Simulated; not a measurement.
# CSi4, a composed functional: a self-consistent calculation at fixed positions

Program: an electronic-structure code (development build), plane waves with its own PAW datasets. The cell is a known structure type with other elements put in, at an estimated volume. It was generated, and needn't be a real material.

## Input

Lengths are in Å, energies in eV and positions fractional. Keys for the starting density, mixing and convergence are left out.

```yaml
crystal:
  lattice:
    - [0.0, 0.0, 3.464476]
    - [2.864161, -3.308968, 1.732238]
    - [2.864161, 3.308968, -1.732238]
  atoms:
    - { symbol: C, position: [0.0, 0.0, 0.0] }
    - { symbol: Si, position: [0.3441, 0.8492, 0.5374] }
    - { symbol: Si, position: [0.6559, 0.1508, 0.4626] }
    - { symbol: Si, position: [0.6559, 0.5374, 0.8492] }
    - { symbol: Si, position: [0.3441, 0.4626, 0.1508] }
kpoints:
  mp_grid: { grid: [6, 4, 4], shift: [0.0, 0.5, 0.5] }
magnetization:
  spin_polarized: false
scf:
  occupations: { method: fermi_dirac }
  lower_state_search: "off"
hamiltonian:
  pseudopotentials: { kind: paw }
  xc: { exchange: { pbe: 0.68, rpw86: 0.32 }, correlation: vwn5 }
basis:
  ecutwfc: 420
```

## Result

- Free energy: -2863.8430 eV per cell, -572.7686 eV per atom (its zero depends on the PAW datasets)
- Energy extrapolated to zero smearing: -2863.8028 eV per cell
- Valence electrons: 20
- k-points at the start of the run: 32
- Spin: not polarised

Electrons near each atom are the smooth valence density's integral over a sphere (radii in Å: C 1.06, Si 1.40). The spheres may overlap, only waves up to 11 Å⁻¹ are summed, and the values aren't ionic charges.

| Atom | Electrons |
|---|---|
| C 1 | 3.33 |
| Si 2 | 4.17 |
| Si 3 | 4.17 |
| Si 4 | 4.17 |
| Si 5 | 4.17 |

Long-wave Fourier components of the smooth valence density, as its integral over the cell times exp(-iG·r), in electrons:

| h k l | d, Å | Re | Im |
|---|---|---|---|
| 0 0 1 | 4.331 | 1.32 | 0.00 |
| 0 1 0 | 4.331 | 1.32 | 0.00 |
| 0 1 -1 | 3.309 | 0.28 | 0.00 |
| 1 0 0 | 3.069 | -0.42 | 0.00 |
| 1 1 -1 | 3.069 | -0.43 | 0.00 |
| 1 0 -1 | 2.965 | 3.98 | 0.00 |
| 1 1 0 | 2.965 | 3.98 | 0.00 |
| 0 1 1 | 2.864 | -0.89 | 0.00 |
| 1 0 1 | 2.208 | 1.35 | 0.00 |
| 1 1 -2 | 2.208 | 1.33 | 0.00 |
| 1 2 -1 | 2.208 | 1.33 | 0.00 |
| 1 -1 0 | 2.208 | 1.35 | 0.00 |
| 0 0 2 | 2.166 | 1.67 | 0.00 |
| 0 2 0 | 2.166 | 1.67 | 0.00 |

This state isn't known to be the ground state.
